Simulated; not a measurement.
# Mn2Ge4O10, a composed functional: a self-consistent calculation at fixed positions

Program: an electronic-structure code (development build), plane waves with its own PAW datasets. The cell is a known structure type with other elements put in, at an estimated volume. It was generated, and needn't be a real material.

## Input

Lengths are in Å, energies in eV and positions fractional. Keys for the starting density, mixing and convergence are left out.

```yaml
crystal:
  lattice:
    - [3.186586, 4.107033, 0.0]
    - [3.186586, -4.107033, 0.0]
    - [2.743363, 0.0, -6.031194]
  atoms:
    - { symbol: Mn, position: [0.3205, 0.6795, 0.75] }
    - { symbol: Mn, position: [0.6795, 0.3205, 0.25] }
    - { symbol: Ge, position: [0.0, 0.0, 0.0] }
    - { symbol: Ge, position: [0.0, 0.0, 0.5] }
    - { symbol: Ge, position: [0.3234, 0.6766, 0.25] }
    - { symbol: Ge, position: [0.6766, 0.3234, 0.75] }
    - { symbol: O, position: [0.0649, 0.9351, 0.75] }
    - { symbol: O, position: [0.9351, 0.0649, 0.25] }
    - { symbol: O, position: [0.3539, 0.2503, 0.9087] }
    - { symbol: O, position: [0.7497, 0.6461, 0.5913] }
    - { symbol: O, position: [0.6461, 0.7497, 0.0913] }
    - { symbol: O, position: [0.2503, 0.3539, 0.4087] }
    - { symbol: O, position: [0.2995, 0.8843, 0.3982] }
    - { symbol: O, position: [0.1157, 0.7005, 0.1018] }
    - { symbol: O, position: [0.7005, 0.1157, 0.6018] }
    - { symbol: O, position: [0.8843, 0.2995, 0.8982] }
kpoints:
  mp_grid: { grid: [4, 4, 3], shift: [0.0, 0.0, 0.0] }
magnetization:
  spin_polarized: false
scf:
  occupations: { method: fermi_dirac }
  lower_state_search: "off"
hamiltonian:
  pseudopotentials: { kind: paw }
  xc: { exchange: { slater: 0.9, b88: 0.1 }, correlation: pbe }
basis:
  ecutwfc: 420
```

## Result

- Free energy: -29904.7843 eV per cell, -1869.0490 eV per atom (its zero depends on the PAW datasets)
- Energy extrapolated to zero smearing: -29904.3833 eV per cell
- Valence electrons: 146
- k-points at the start of the run: 17
- Spin: not polarised

Electrons near each atom are the smooth valence density's integral over a sphere (radii in Å: Mn 1.40, Ge 1.40, O 0.95). The spheres may overlap, only waves up to 11 Å⁻¹ are summed, and the values aren't ionic charges.

| Atom | Electrons |
|---|---|
| Mn 1 | 14.14 |
| Mn 2 | 14.14 |
| Ge 3 | 15.84 |
| Ge 4 | 15.84 |
| Ge 5 | 16.85 |
| Ge 6 | 16.85 |
| O 7 | 5.88 |
| O 8 | 5.88 |
| O 9 | 5.90 |
| O 10 | 5.90 |
| O 11 | 5.90 |
| O 12 | 5.90 |
| O 13 | 5.87 |
| O 14 | 5.87 |
| O 15 | 5.87 |
| O 16 | 5.87 |

Long-wave Fourier components of the smooth valence density, as its integral over the cell times exp(-iG·r), in electrons:

| h k l | d, Å | Re | Im |
|---|---|---|---|
| 0 1 0 | 4.739 | 10.0 | 0.00 |
| 1 0 0 | 4.739 | 10.0 | 0.00 |
| 0 1 1 | 4.547 | 1.52 | 0.00 |
| 1 0 1 | 4.547 | -1.52 | 0.00 |
| 1 -1 0 | 4.107 | -0.62 | 0.00 |
| 1 -1 1 | 3.395 | 6.53 | 0.00 |
| 1 -1 -1 | 3.395 | -6.53 | 0.00 |
| 0 1 -1 | 3.233 | -7.55 | 0.00 |
| 1 0 -1 | 3.233 | 7.55 | 0.00 |
| 0 1 2 | 3.055 | 44.3 | 0.00 |
| 1 0 2 | 3.055 | 44.3 | 0.00 |
| 0 0 2 | 3.016 | -17.3 | 0.00 |
| 1 1 0 | 2.901 | 59.3 | 0.00 |
| 1 1 2 | 2.730 | -26.0 | 0.00 |

This state isn't known to be the ground state.
